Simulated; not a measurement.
# Ag2AsKO4, r2SCAN: a self-consistent calculation at fixed positions

Program: an electronic-structure code (development build), plane waves with its own PAW datasets. The cell is strained, with displaced atoms. It was generated, and needn't be a real material.

## Input

Lengths are in Å, energies in eV and positions fractional. Keys for the starting density, mixing and convergence are left out.

```yaml
crystal:
  lattice:
    - [-2.874651, 2.899188, 3.461995]
    - [2.892656, -2.867543, 3.450625]
    - [2.859785, 2.852677, -3.435616]
  atoms:
    - { symbol: Ag, position: [0.249837, 0.745204, 0.493074] }
    - { symbol: Ag, position: [0.747816, 0.249102, 0.492251] }
    - { symbol: As, position: [0.008195, 0.004352, 0.002751] }
    - { symbol: K, position: [0.483651, 0.496336, 0.991618] }
    - { symbol: O, position: [0.032524, 0.690149, 0.000961] }
    - { symbol: O, position: [0.302121, 0.306444, 0.332174] }
    - { symbol: O, position: [0.698773, 0.035558, 0.998446] }
    - { symbol: O, position: [0.963198, 0.972746, 0.677219] }
kpoints:
  mp_grid: { grid: [4, 4, 5], shift: [0.0, 0.5, 0.5] }
magnetization:
  spin_polarized: false
scf:
  occupations: { method: fermi_dirac }
  lower_state_search: "off"
hamiltonian:
  pseudopotentials: { kind: paw }
  xc: r2scan
basis:
  ecutwfc: 500
```

## Result

- Free energy: -23887.4774 eV per cell, -2985.9347 eV per atom (its zero depends on the PAW datasets)
- Energy extrapolated to zero smearing: -23887.4773 eV per cell
- Valence electrons: 86
- k-points at the start of the run: 40
- Spin: not polarised

Electrons near each atom are the smooth valence density's integral over a sphere (radii in Å: Ag 1.40, As 1.40, K 1.40, O 0.95). The spheres may overlap, only waves up to 11 Å⁻¹ are summed, and the values aren't ionic charges.

| Atom | Electrons |
|---|---|
| Ag 1 | 18.03 |
| Ag 2 | 18.03 |
| As 3 | 17.60 |
| K 4 | 7.87 |
| O 5 | 5.80 |
| O 6 | 5.87 |
| O 7 | 5.81 |
| O 8 | 5.95 |

Long-wave Fourier components of the smooth valence density, as its integral over the cell times exp(-iG·r), in electrons:

| h k l | d, Å | Re | Im |
|---|---|---|---|
| 1 0 0 | 4.441 | 12.1 | -1.12 |
| 0 1 0 | 4.433 | 11.5 | -0.80 |
| 1 0 -1 | 4.410 | 13.0 | -0.91 |
| 0 1 -1 | 4.401 | 12.7 | -0.49 |
| 1 -1 0 | 4.078 | -7.46 | 1.10 |
| 0 0 1 | 4.057 | -6.71 | -1.08 |
| 1 1 -1 | 3.456 | -13.8 | 0.32 |
| 1 -1 -1 | 2.876 | 30.4 | -1.53 |
| 1 -1 1 | 2.876 | 30.0 | 1.17 |
| 1 1 0 | 2.644 | 35.9 | 12.8 |
| 2 0 -1 | 2.640 | 36.2 | -13.1 |
| 0 2 -1 | 2.633 | 35.7 | -13.4 |
| 1 1 -2 | 2.618 | 35.3 | 9.68 |
| 2 -1 0 | 2.420 | 2.43 | -9.57 |

This state isn't known to be the ground state.
